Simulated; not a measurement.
# ScGePt2, r2SCAN: a self-consistent calculation at fixed positions

Program: an electronic-structure code (development build), plane waves with its own PAW datasets. The cell is a known structure type with other elements put in, then strained and with its atoms displaced. It was generated, and needn't be a real material.

## Input

Lengths are in Å, energies in eV and positions fractional. Keys for the starting density, mixing and convergence are left out.

```yaml
crystal:
  lattice:
    - [0.010303, 3.109977, 3.111476]
    - [3.11312, 0.006918, 3.114861]
    - [3.126511, 3.126752, -0.006472]
  atoms:
    - { symbol: Sc, position: [0.525304, 0.473958, 0.519118] }
    - { symbol: Ge, position: [0.936846, 0.082381, 0.013731] }
    - { symbol: Pt, position: [0.219331, 0.256492, 0.266269] }
    - { symbol: Pt, position: [0.743096, 0.775103, 0.763484] }
kpoints:
  mp_grid: { grid: [5, 5, 5], shift: [0.5, 0.5, 0.0] }
magnetization:
  spin_polarized: false
scf:
  occupations: { method: fermi_dirac }
  lower_state_search: "off"
hamiltonian:
  pseudopotentials: { kind: paw }
  xc: r2scan
basis:
  ecutwfc: 500
```

## Result

- Free energy: -31519.5346 eV per cell, -7879.8837 eV per atom (its zero depends on the PAW datasets)
- Energy extrapolated to zero smearing: -31519.5121 eV per cell
- Valence electrons: 61
- k-points at the start of the run: 63
- Spin: not polarised

Electrons near each atom are the smooth valence density's integral over a sphere (radii in Å: Sc 1.40, Ge 1.40, Pt 1.40). The spheres may overlap, only waves up to 11 Å⁻¹ are summed, and the values aren't ionic charges.

| Atom | Electrons |
|---|---|
| Sc 1 | 10.04 |
| Ge 2 | 13.26 |
| Pt 3 | 17.31 |
| Pt 4 | 17.27 |

Long-wave Fourier components of the smooth valence density, as its integral over the cell times exp(-iG·r), in electrons:

| h k l | d, Å | Re | Im |
|---|---|---|---|
| 0 0 1 | 3.611 | 3.09 | -0.01 |
| 1 1 1 | 3.601 | -0.02 | -1.10 |
| 0 1 0 | 3.591 | 3.47 | -6.57 |
| 1 0 0 | 3.586 | 4.44 | 5.47 |
| 1 1 0 | 3.116 | -6.06 | -1.60 |
| 1 0 1 | 3.115 | -6.89 | 0.63 |
| 0 1 1 | 3.115 | -7.52 | -0.98 |
| 1 1 2 | 2.211 | 26.8 | -5.85 |
| 0 1 -1 | 2.207 | 26.5 | -2.08 |
| 1 0 -1 | 2.204 | 26.1 | 6.61 |
| 1 2 1 | 2.202 | 25.0 | -7.51 |
| 2 1 1 | 2.200 | 26.7 | 0.89 |
| 1 -1 0 | 2.194 | 23.6 | 7.96 |
| 1 0 2 | 1.884 | 2.65 | 3.06 |

This state isn't known to be the ground state.
